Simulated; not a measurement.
# Te6Cs2Pt, r2SCAN: a self-consistent calculation at fixed positions

Program: an electronic-structure code (development build), plane waves with its own PAW datasets. The cell is a known structure type with other elements put in, at an estimated volume. It was generated, and needn't be a real material.

## Input

Lengths are in Å, energies in eV and positions fractional. Keys for the starting density, mixing and convergence are left out.

```yaml
crystal:
  lattice:
    - [0.0, 5.205853, 5.205853]
    - [5.205853, 0.0, 5.205853]
    - [5.205853, 5.205853, 0.0]
  atoms:
    - { symbol: Te, position: [0.2392, 0.2392, 0.7608] }
    - { symbol: Te, position: [0.7608, 0.7608, 0.2392] }
    - { symbol: Te, position: [0.7608, 0.2392, 0.2392] }
    - { symbol: Te, position: [0.2392, 0.7608, 0.7608] }
    - { symbol: Te, position: [0.2392, 0.7608, 0.2392] }
    - { symbol: Te, position: [0.7608, 0.2392, 0.7608] }
    - { symbol: Cs, position: [0.25, 0.25, 0.25] }
    - { symbol: Cs, position: [0.75, 0.75, 0.75] }
    - { symbol: Pt, position: [0.0, 0.0, 0.0] }
kpoints:
  mp_grid: { grid: [3, 3, 3], shift: [0.0, 0.0, 0.0] }
magnetization:
  spin_polarized: false
scf:
  occupations: { method: fermi_dirac }
  lower_state_search: "off"
hamiltonian:
  pseudopotentials: { kind: paw }
  xc: r2scan
basis:
  ecutwfc: 500
```

## Result

- Free energy: -65878.7654 eV per cell, -7319.8628 eV per atom (its zero depends on the PAW datasets)
- Energy extrapolated to zero smearing: -65878.6400 eV per cell
- Valence electrons: 132
- k-points at the start of the run: 4
- Spin: not polarised

Electrons near each atom are the smooth valence density's integral over a sphere (radii in Å: Te 1.40, Cs 1.40, Pt 1.40). The spheres may overlap, only waves up to 11 Å⁻¹ are summed, and the values aren't ionic charges.

| Atom | Electrons |
|---|---|
| Te 1 | 14.12 |
| Te 2 | 14.12 |
| Te 3 | 14.12 |
| Te 4 | 14.12 |
| Te 5 | 14.12 |
| Te 6 | 14.12 |
| Cs 7 | 6.73 |
| Cs 8 | 6.73 |
| Pt 9 | 17.72 |

Long-wave Fourier components of the smooth valence density, as its integral over the cell times exp(-iG·r), in electrons:

| h k l | d, Å | Re | Im |
|---|---|---|---|
| 1 1 1 | 6.011 | 21.2 | 0.00 |
| 0 0 1 | 6.011 | 21.2 | 0.00 |
| 0 1 0 | 6.011 | 21.2 | 0.00 |
| 1 0 0 | 6.011 | 21.2 | 0.00 |
| 0 1 1 | 5.206 | 29.2 | 0.00 |
| 1 0 1 | 5.206 | 29.2 | 0.00 |
| 1 1 0 | 5.206 | 29.2 | 0.00 |
| 1 2 1 | 3.681 | -0.57 | 0.00 |
| 2 1 1 | 3.681 | -0.57 | 0.00 |
| 0 1 -1 | 3.681 | -0.57 | 0.00 |
| 1 0 -1 | 3.681 | -0.57 | 0.00 |
| 1 1 2 | 3.681 | -0.57 | 0.00 |
| 1 -1 0 | 3.681 | -0.57 | 0.00 |
| 0 1 2 | 3.139 | 10.1 | 0.00 |

This state isn't known to be the ground state.
